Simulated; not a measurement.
# Br2Zr6S6, r2SCAN: a self-consistent calculation at fixed positions

Program: an electronic-structure code (development build), plane waves with its own PAW datasets. The cell is a known structure type with other elements put in, at an estimated volume. It was generated, and needn't be a real material.

## Input

Lengths are in Å, energies in eV and positions fractional. Keys for the starting density, mixing and convergence are left out.

```yaml
crystal:
  lattice:
    - [6.548231, 0.0, 0.0]
    - [-0.505794, 6.528666, 0.0]
    - [-0.505794, -0.546495, 6.505757]
  atoms:
    - { symbol: Br, position: [0.18894, 0.18894, 0.18894] }
    - { symbol: Br, position: [0.81106, 0.81106, 0.81106] }
    - { symbol: Zr, position: [0.22024, 0.40792, 0.54803] }
    - { symbol: Zr, position: [0.54803, 0.22024, 0.40792] }
    - { symbol: Zr, position: [0.40792, 0.54803, 0.22024] }
    - { symbol: Zr, position: [0.77976, 0.59208, 0.45197] }
    - { symbol: Zr, position: [0.45197, 0.77976, 0.59208] }
    - { symbol: Zr, position: [0.59208, 0.45197, 0.77976] }
    - { symbol: S, position: [0.37551, 0.13347, 0.7199] }
    - { symbol: S, position: [0.7199, 0.37551, 0.13347] }
    - { symbol: S, position: [0.13347, 0.7199, 0.37551] }
    - { symbol: S, position: [0.62449, 0.86653, 0.2801] }
    - { symbol: S, position: [0.2801, 0.62449, 0.86653] }
    - { symbol: S, position: [0.86653, 0.2801, 0.62449] }
kpoints:
  mp_grid: { grid: [3, 3, 3], shift: [0.5, 0.5, 0.5] }
magnetization:
  spin_polarized: false
scf:
  occupations: { method: fermi_dirac }
  lower_state_search: "off"
hamiltonian:
  pseudopotentials: { kind: paw }
  xc: r2scan
basis:
  ecutwfc: 500
```

## Result

- Free energy: -36203.1658 eV per cell, -2585.9404 eV per atom (its zero depends on the PAW datasets)
- Energy extrapolated to zero smearing: -36203.0375 eV per cell
- Valence electrons: 122
- k-points at the start of the run: 6
- Spin: not polarised

Electrons near each atom are the smooth valence density's integral over a sphere (radii in Å: Br 1.40, Zr 1.40, S 1.32). The spheres may overlap, only waves up to 11 Å⁻¹ are summed, and the values aren't ionic charges.

| Atom | Electrons |
|---|---|
| Br 1 | 6.29 |
| Br 2 | 6.29 |
| Zr 3 | 10.70 |
| Zr 4 | 10.70 |
| Zr 5 | 10.70 |
| Zr 6 | 10.70 |
| Zr 7 | 10.70 |
| Zr 8 | 10.70 |
| S 9 | 5.70 |
| S 10 | 5.70 |
| S 11 | 5.70 |
| S 12 | 5.70 |
| S 13 | 5.70 |
| S 14 | 5.70 |

Long-wave Fourier components of the smooth valence density, as its integral over the cell times exp(-iG·r), in electrons:

| h k l | d, Å | Re | Im |
|---|---|---|---|
| 0 0 1 | 6.506 | -30.4 | 0.00 |
| 1 0 0 | 6.506 | -30.4 | 0.00 |
| 0 1 0 | 6.506 | -30.4 | 0.00 |
| 0 1 -1 | 4.806 | 7.74 | 0.00 |
| 1 0 -1 | 4.806 | 7.74 | 0.00 |
| 1 -1 0 | 4.806 | 7.74 | 0.00 |
| 1 0 1 | 4.419 | 3.67 | 0.00 |
| 1 1 0 | 4.419 | 3.67 | 0.00 |
| 0 1 1 | 4.419 | 3.67 | 0.00 |
| 1 1 -1 | 3.865 | 6.73 | 0.00 |
| 1 -1 -1 | 3.865 | 6.73 | 0.00 |
| 1 -1 1 | 3.865 | 6.73 | 0.00 |
| 1 1 1 | 3.476 | 14.4 | 0.00 |
| 0 0 2 | 3.253 | -6.76 | 0.00 |

This state isn't known to be the ground state.
